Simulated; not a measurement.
# Si2Ru3Er, PBE: a self-consistent calculation at fixed positions

Program: an electronic-structure code (development build), plane waves with its own PAW datasets. The cell is a known structure type with other elements put in, then strained and with its atoms displaced. It was generated, and needn't be a real material.

## Input

Lengths are in Å, energies in eV and positions fractional. Keys for the starting density, mixing and convergence are left out.

```yaml
crystal:
  lattice:
    - [2.79063, 4.95911, 0.128666]
    - [-2.862255, 5.000463, -0.023764]
    - [0.08412, 0.033423, 3.267222]
  atoms:
    - { symbol: Si, position: [0.32627, 0.325594, 0.019509] }
    - { symbol: Si, position: [0.66747, 0.659694, 0.022723] }
    - { symbol: Ru, position: [0.54411, 0.472186, 0.42846] }
    - { symbol: Ru, position: [0.471841, 0.015338, 0.53514] }
    - { symbol: Ru, position: [0.992857, 0.521382, 0.497436] }
    - { symbol: Er, position: [0.959571, 0.007669, 0.062104] }
kpoints:
  mp_grid: { grid: [4, 4, 6], shift: [0.5, 0.5, 0.5] }
magnetization:
  spin_polarized: false
scf:
  occupations: { method: fermi_dirac }
  lower_state_search: "off"
hamiltonian:
  pseudopotentials: { kind: paw }
  xc: pbe
basis:
  ecutwfc: 420
```

## Result

- Free energy: -30995.2167 eV per cell, -5165.8694 eV per atom (its zero depends on the PAW datasets)
- Energy extrapolated to zero smearing: -30994.8912 eV per cell
- Valence electrons: 78
- k-points at the start of the run: 48
- Spin: not polarised

Electrons near each atom are the smooth valence density's integral over a sphere (radii in Å: Si 1.40, Ru 1.40, Er 1.40). The spheres may overlap, only waves up to 11 Å⁻¹ are summed, and the values aren't ionic charges.

| Atom | Electrons |
|---|---|
| Si 1 | 4.62 |
| Si 2 | 4.83 |
| Ru 3 | 15.71 |
| Ru 4 | 15.64 |
| Ru 5 | 15.70 |
| Er 6 | 20.04 |

Long-wave Fourier components of the smooth valence density, as its integral over the cell times exp(-iG·r), in electrons:

| h k l | d, Å | Re | Im |
|---|---|---|---|
| 1 1 0 | 4.979 | 2.22 | 2.36 |
| 0 1 0 | 4.944 | 2.95 | -2.82 |
| 1 0 0 | 4.880 | 2.95 | 6.45 |
| 0 0 1 | 3.263 | -13.1 | -8.72 |
| 1 2 0 | 2.881 | 6.18 | -0.03 |
| 2 1 0 | 2.842 | 5.41 | 12.6 |
| 1 -1 0 | 2.823 | 5.44 | -4.01 |
| 1 0 1 | 2.786 | 21.8 | -1.15 |
| 0 1 -1 | 2.769 | 20.7 | -0.55 |
| 1 1 1 | 2.756 | 21.9 | -7.47 |
| 1 1 -1 | 2.703 | 20.0 | 13.8 |
| 0 1 1 | 2.680 | 18.8 | 1.22 |
| 1 0 -1 | 2.645 | 15.6 | 5.24 |
| 2 2 0 | 2.489 | 34.5 | 3.15 |

This state isn't known to be the ground state.
